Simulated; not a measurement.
# Pr2Rh2, PBE: a self-consistent calculation at fixed positions

Program: an electronic-structure code (development build), plane waves with its own PAW datasets. The cell is a slab in vacuum. It was generated, and needn't be a real material.

## Input

Lengths are in Å, energies in eV and positions fractional. Keys for the starting density, mixing and convergence are left out.

```yaml
crystal:
  lattice:
    - [3.508915, 0.0, 0.0]
    - [0.041657, 3.499287, 0.0]
    - [0.0, 0.0, 16.860659]
  atoms:
    - { symbol: Pr, position: [0.97155, 0.988789, 0.15555] }
    - { symbol: Pr, position: [0.059892, 0.915319, 0.380085] }
    - { symbol: Rh, position: [0.42177, 0.522041, 0.048706] }
    - { symbol: Rh, position: [0.524322, 0.497111, 0.274] }
kpoints:
  mp_grid: { grid: [5, 5, 1], shift: [0.5, 0.5, 0.0] }
magnetization:
  spin_polarized: false
scf:
  occupations: { method: fermi_dirac }
  lower_state_search: "off"
hamiltonian:
  pseudopotentials: { kind: paw }
  xc: pbe
basis:
  ecutwfc: 420
```

## Result

- Free energy: -26673.6923 eV per cell, -6668.4231 eV per atom (its zero depends on the PAW datasets)
- Energy extrapolated to zero smearing: -26673.2765 eV per cell
- Valence electrons: 60
- k-points at the start of the run: 13
- Spin: not polarised

Electrons near each atom are the smooth valence density's integral over a sphere (radii in Å: Pr 1.40, Rh 1.40). The spheres may overlap, only waves up to 11 Å⁻¹ are summed, and the values aren't ionic charges.

| Atom | Electrons |
|---|---|
| Pr 1 | 10.44 |
| Pr 2 | 10.49 |
| Rh 3 | 15.92 |
| Rh 4 | 16.13 |

Long-wave Fourier components of the smooth valence density, as its integral over the cell times exp(-iG·r), in electrons:

| h k l | d, Å | Re | Im |
|---|---|---|---|
| 0 0 1 | 16.861 | 11.4 | -40.7 |
| 0 0 2 | 8.430 | -5.84 | -3.60 |
| 0 0 3 | 5.620 | 12.2 | -8.12 |
| 0 0 4 | 4.215 | 1.32 | -13.6 |
| 1 0 0 | 3.509 | -9.57 | -5.11 |
| 0 1 0 | 3.499 | -11.4 | 5.36 |
| 1 0 1 | 3.435 | -9.56 | 1.98 |
| 1 0 -1 | 3.435 | -8.31 | -8.39 |
| 0 1 1 | 3.426 | -6.74 | 5.40 |
| 0 1 -1 | 3.426 | -12.8 | -6.51 |
| 0 0 5 | 3.372 | -1.32 | -9.98 |
| 1 0 2 | 3.239 | 0.23 | -3.98 |
| 1 0 -2 | 3.239 | 0.99 | -9.12 |
| 0 1 2 | 3.232 | -2.05 | 4.19 |

This state isn't known to be the ground state.
